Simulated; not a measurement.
# Cd2Mg6Ba2Te2, r2SCAN: a self-consistent calculation at fixed positions

Program: an electronic-structure code (development build), plane waves with its own PAW datasets. The cell is a stack of two films. It was generated, and needn't be a real material.

## Input

Lengths are in Å, energies in eV and positions fractional. Keys for the starting density, mixing and convergence are left out.

```yaml
crystal:
  lattice:
    - [5.111106, 0.13442, 0.033563]
    - [-0.178517, -6.618584, -0.089614]
    - [0.071354, 0.143456, 9.997361]
  atoms:
    - { symbol: Cd, position: [0.243308, 0.628451, 0.056602] }
    - { symbol: Cd, position: [0.704479, 0.076374, 0.197883] }
    - { symbol: Mg, position: [0.214836, 0.33907, 0.279183] }
    - { symbol: Mg, position: [0.703734, 0.358854, 0.444067] }
    - { symbol: Mg, position: [0.22762, 0.083225, 0.031447] }
    - { symbol: Mg, position: [0.740331, 0.841494, 0.432187] }
    - { symbol: Mg, position: [0.229369, 0.847176, 0.293049] }
    - { symbol: Mg, position: [0.673662, 0.609042, 0.205871] }
    - { symbol: Ba, position: [0.214845, 0.483434, 0.614666] }
    - { symbol: Ba, position: [0.680445, 0.999797, 0.851512] }
    - { symbol: Te, position: [0.156597, 0.006143, 0.626298] }
    - { symbol: Te, position: [0.628026, 0.470436, 0.856269] }
kpoints:
  mp_grid: { grid: [4, 3, 2], shift: [0.0, 0.0, 0.0] }
magnetization:
  spin_polarized: false
scf:
  occupations: { method: fermi_dirac }
  lower_state_search: "off"
hamiltonian:
  pseudopotentials: { kind: paw }
  xc: r2scan
basis:
  ecutwfc: 500
```

## Result

- Free energy: -54016.0571 eV per cell, -4501.3381 eV per atom (its zero depends on the PAW datasets)
- Energy extrapolated to zero smearing: -54015.9772 eV per cell
- Valence electrons: 152
- k-points at the start of the run: 14
- Spin: not polarised

Electrons near each atom are the smooth valence density's integral over a sphere (radii in Å: Cd 1.40, Mg 1.40, Ba 1.40, Te 1.40). The spheres may overlap, only waves up to 11 Å⁻¹ are summed, and the values aren't ionic charges.

| Atom | Electrons |
|---|---|
| Cd 1 | 18.79 |
| Cd 2 | 18.81 |
| Mg 3 | 8.90 |
| Mg 4 | 8.91 |
| Mg 5 | 8.89 |
| Mg 6 | 8.90 |
| Mg 7 | 8.90 |
| Mg 8 | 8.90 |
| Ba 9 | 7.43 |
| Ba 10 | 7.43 |
| Te 11 | 14.20 |
| Te 12 | 14.20 |

Long-wave Fourier components of the smooth valence density, as its integral over the cell times exp(-iG·r), in electrons:

| h k l | d, Å | Re | Im |
|---|---|---|---|
| 0 0 1 | 9.994 | 11.6 | -26.1 |
| 0 1 0 | 6.610 | 4.21 | 2.32 |
| 0 1 -1 | 5.584 | -13.0 | 10.7 |
| 0 1 1 | 5.445 | -4.38 | -0.65 |
| 1 0 0 | 5.105 | -10.1 | -3.57 |
| 0 0 2 | 4.997 | -7.61 | -10.5 |
| 1 0 1 | 4.570 | -6.48 | -4.45 |
| 1 0 -1 | 4.523 | -16.2 | -10.2 |
| 1 -1 0 | 4.148 | 1.53 | 1.57 |
| 0 1 -2 | 4.040 | -11.7 | 20.2 |
| 1 1 0 | 3.941 | 21.0 | 4.35 |
| 0 1 2 | 3.935 | -5.19 | -5.57 |
| 1 -1 1 | 3.869 | 6.83 | 21.2 |
| 1 -1 -1 | 3.795 | -27.7 | -4.84 |

This state isn't known to be the ground state.
